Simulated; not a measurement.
# SePr, PBE: a self-consistent calculation at fixed positions

Program: an electronic-structure code (development build), plane waves with its own PAW datasets. The cell is a known structure type with other elements put in, then strained and with its atoms displaced. It was generated, and needn't be a real material.

## Input

Lengths are in Å, energies in eV and positions fractional. Keys for the starting density, mixing and convergence are left out.

```yaml
crystal:
  lattice:
    - [-0.031517, 2.885478, 3.018183]
    - [2.889348, -0.001509, 2.988175]
    - [2.935933, 2.902055, -0.048094]
  atoms:
    - { symbol: Se, position: [0.496651, 0.510076, 0.497018] }
    - { symbol: Pr, position: [0.018672, 0.955926, 0.030772] }
kpoints:
  mp_grid: { grid: [5, 5, 5], shift: [0.5, 0.0, 0.0] }
magnetization:
  spin_polarized: false
scf:
  occupations: { method: fermi_dirac }
  lower_state_search: "off"
hamiltonian:
  pseudopotentials: { kind: paw }
  xc: pbe
basis:
  ecutwfc: 420
```

## Result

- Free energy: -12406.8072 eV per cell, -6203.4036 eV per atom (its zero depends on the PAW datasets)
- Energy extrapolated to zero smearing: -12406.5947 eV per cell
- Valence electrons: 29
- k-points at the start of the run: 63
- Spin: not polarised

Electrons near each atom are the smooth valence density's integral over a sphere (radii in Å: Se 1.40, Pr 1.40). The spheres may overlap, only waves up to 11 Å⁻¹ are summed, and the values aren't ionic charges.

| Atom | Electrons |
|---|---|
| Se 1 | 15.23 |
| Pr 2 | 10.50 |

Long-wave Fourier components of the smooth valence density, as the integral over the cell of the density times exp(-iG·r), in electrons:

| h k l | d, Å | Re | Im |
|---|---|---|---|
| 0 0 1 | 3.447 | -5.29 | -1.52 |
| 1 0 0 | 3.421 | -5.22 | -1.04 |
| 0 1 0 | 3.376 | -5.41 | 2.55 |
| 1 1 1 | 3.374 | -5.19 | 0.05 |
| 1 1 0 | 3.026 | 16.6 | 0.44 |
| 0 1 1 | 2.928 | 16.1 | -0.03 |
| 1 0 1 | 2.894 | 15.7 | -1.20 |
| 1 0 -1 | 2.132 | 11.2 | 0.24 |
| 0 1 -1 | 2.098 | 10.6 | 0.59 |
| 2 1 1 | 2.086 | 10.8 | -0.43 |
| 1 2 1 | 2.077 | 10.7 | -0.05 |
| 1 1 2 | 2.063 | 10.6 | -0.63 |
| 1 -1 0 | 2.053 | 10.4 | -0.33 |
| 1 1 -1 | 1.829 | -5.33 | 1.07 |

This state isn't known to be the ground state. Spin polarisation was switched off, and a magnetic state may lie much lower.
